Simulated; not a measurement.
# Sr, a composed functional: a self-consistent calculation at fixed positions

Program: an electronic-structure code (development build), plane waves with its own PAW datasets. The cell is a known structure type with other elements put in, then strained and with its atoms displaced. It was generated, and needn't be a real material.

## Input

Lengths are in Å, energies in eV and positions fractional. Keys for the starting density, mixing and convergence are left out.

```yaml
crystal:
  lattice:
    - [-2.224509, 2.224551, 2.224444]
    - [2.224478, -2.224986, 2.224849]
    - [2.225361, 2.225838, -2.22488]
  atoms:
    - { symbol: Sr, position: [0.978584, 0.977586, 0.981502] }
kpoints:
  mp_grid: { grid: [6, 6, 6], shift: [0.0, 0.0, 0.0] }
magnetization:
  spin_polarized: false
scf:
  occupations: { method: fermi_dirac }
  lower_state_search: "off"
hamiltonian:
  pseudopotentials: { kind: paw }
  xc: { exchange: r2scan, correlation: pbesol }
basis:
  ecutwfc: 500
```

## Result

- Free energy: -3561.6412 eV per cell, -3561.6412 eV per atom (its zero depends on the PAW datasets)
- Energy extrapolated to zero smearing: -3561.6275 eV per cell
- Valence electrons: 10
- k-points at the start of the run: 112
- Spin: not polarised

Electrons near each atom are the smooth valence density's integral over a sphere (radii in Å: Sr 1.40). The spheres may overlap, only waves up to 11 Å⁻¹ are summed, and the values aren't ionic charges.

| Atom | Electrons |
|---|---|
| Sr 1 | 8.03 |

Long-wave Fourier components of the smooth valence density, as its integral over the cell times exp(-iG·r), in electrons:

| h k l | d, Å | Re | Im |
|---|---|---|---|
| 0 0 1 | 3.147 | 4.78 | 0.56 |
| 0 1 -1 | 3.147 | 4.81 | 0.12 |
| 1 0 -1 | 3.146 | 4.80 | 0.09 |
| 0 1 0 | 3.146 | 4.76 | 0.68 |
| 1 0 0 | 3.146 | 4.76 | 0.65 |
| 1 -1 0 | 3.146 | 4.80 | -0.03 |
| 1 -1 1 | 2.225 | 3.04 | 0.34 |
| 1 -1 -1 | 2.225 | 3.04 | -0.37 |
| 1 1 -1 | 2.225 | 3.02 | 0.48 |
| 0 1 -2 | 1.817 | 1.78 | -0.16 |
| 1 0 -2 | 1.817 | 1.77 | -0.17 |
| 1 0 1 | 1.817 | 1.73 | 0.44 |
| 0 1 1 | 1.817 | 1.72 | 0.45 |
| 1 1 -2 | 1.817 | 1.78 | 0.08 |

This state isn't known to be the ground state.
